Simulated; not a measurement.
# Rh2TbGe2, r2SCAN +U: a self-consistent calculation at fixed positions

Program: an electronic-structure code (development build), plane waves with its own PAW datasets. The cell matches entry 1537995 of the Crystallography Open Database, at 1.009 times its volume per atom.

## Input

Lengths are in Å, energies in eV and positions fractional. Keys for the starting density, mixing and convergence are left out.

```yaml
crystal:
  lattice:
    - [-2.06284909, 2.06284909, 5.16464404]
    - [2.06284909, -2.06284909, 5.16464404]
    - [2.06284909, 2.06284909, -5.16464404]
  atoms:
    - { symbol: Rh, position: [0.75, 0.25, 0.5] }
    - { symbol: Rh, position: [0.25, 0.75, 0.5] }
    - { symbol: Tb, position: [0.0, 0.0, 0.0] }
    - { symbol: Ge, position: [0.38, 0.38, 0.0] }
    - { symbol: Ge, position: [0.62, 0.62, 0.0] }
kpoints:
  mp_grid: { grid: [5, 5, 6], shift: [0.5, 0.5, 0.5] }
magnetization:
  spin_polarized: false
scf:
  occupations: { method: fermi_dirac }
hamiltonian:
  pseudopotentials: { kind: paw }
  xc: r2scan
  hubbard: { projectors: atomic, sites: [{ species: Tb, l: f, u_eff: 3.61 }] }
basis:
  ecutwfc: 500
```

## Result

- Free energy: -31391.8019 eV per cell, -6278.3604 eV per atom (its zero depends on the PAW datasets)
- Energy extrapolated to zero smearing: -31391.7440 eV per cell
- Valence electrons: 81
- k-points at the start of the run: 75 (the crystal's symmetry wasn't imposed)
- Spin: not polarised

Electrons near each atom are the smooth valence density's integral over a sphere (radii in Å: Rh 1.40, Tb 1.40, Ge 1.40). The spheres may overlap, only waves up to 11 Å⁻¹ are summed, and the values aren't ionic charges.

| Atom | Electrons |
|---|---|
| Rh 1 | 16.47 |
| Rh 2 | 16.47 |
| Tb 3 | 16.76 |
| Ge 4 | 13.44 |
| Ge 5 | 13.44 |

Eigenvalues of the Hubbard occupation matrices (for one spin):

- Tb 3 4f: 0.03 0.04 0.04 1.00 1.00 1.00 1.00

Long-wave Fourier components of the smooth valence density, as its integral over the cell times exp(-iG·r), in electrons:

| h k l | d, Å | Re | Im |
|---|---|---|---|
| 1 1 -1 | 5.165 | -11.8 | 0.00 |
| 0 1 0 | 3.831 | -2.42 | 0.00 |
| 0 1 -1 | 3.831 | -2.42 | 0.00 |
| 1 0 0 | 3.831 | -2.42 | 0.00 |
| 1 0 -1 | 3.831 | -2.42 | 0.00 |
| 0 0 1 | 2.917 | 9.28 | 0.00 |
| 1 -1 0 | 2.917 | 9.28 | 0.00 |
| 1 2 -2 | 2.643 | 21.7 | 0.00 |
| 1 2 -1 | 2.643 | 21.7 | 0.00 |
| 2 1 -2 | 2.643 | 21.7 | 0.00 |
| 2 1 -1 | 2.643 | 21.7 | 0.00 |
| 2 2 -2 | 2.582 | 11.0 | 0.00 |
| 0 2 -1 | 2.540 | 29.3 | 0.00 |
| 1 1 0 | 2.540 | 29.3 | 0.00 |

This state isn't known to be the ground state.
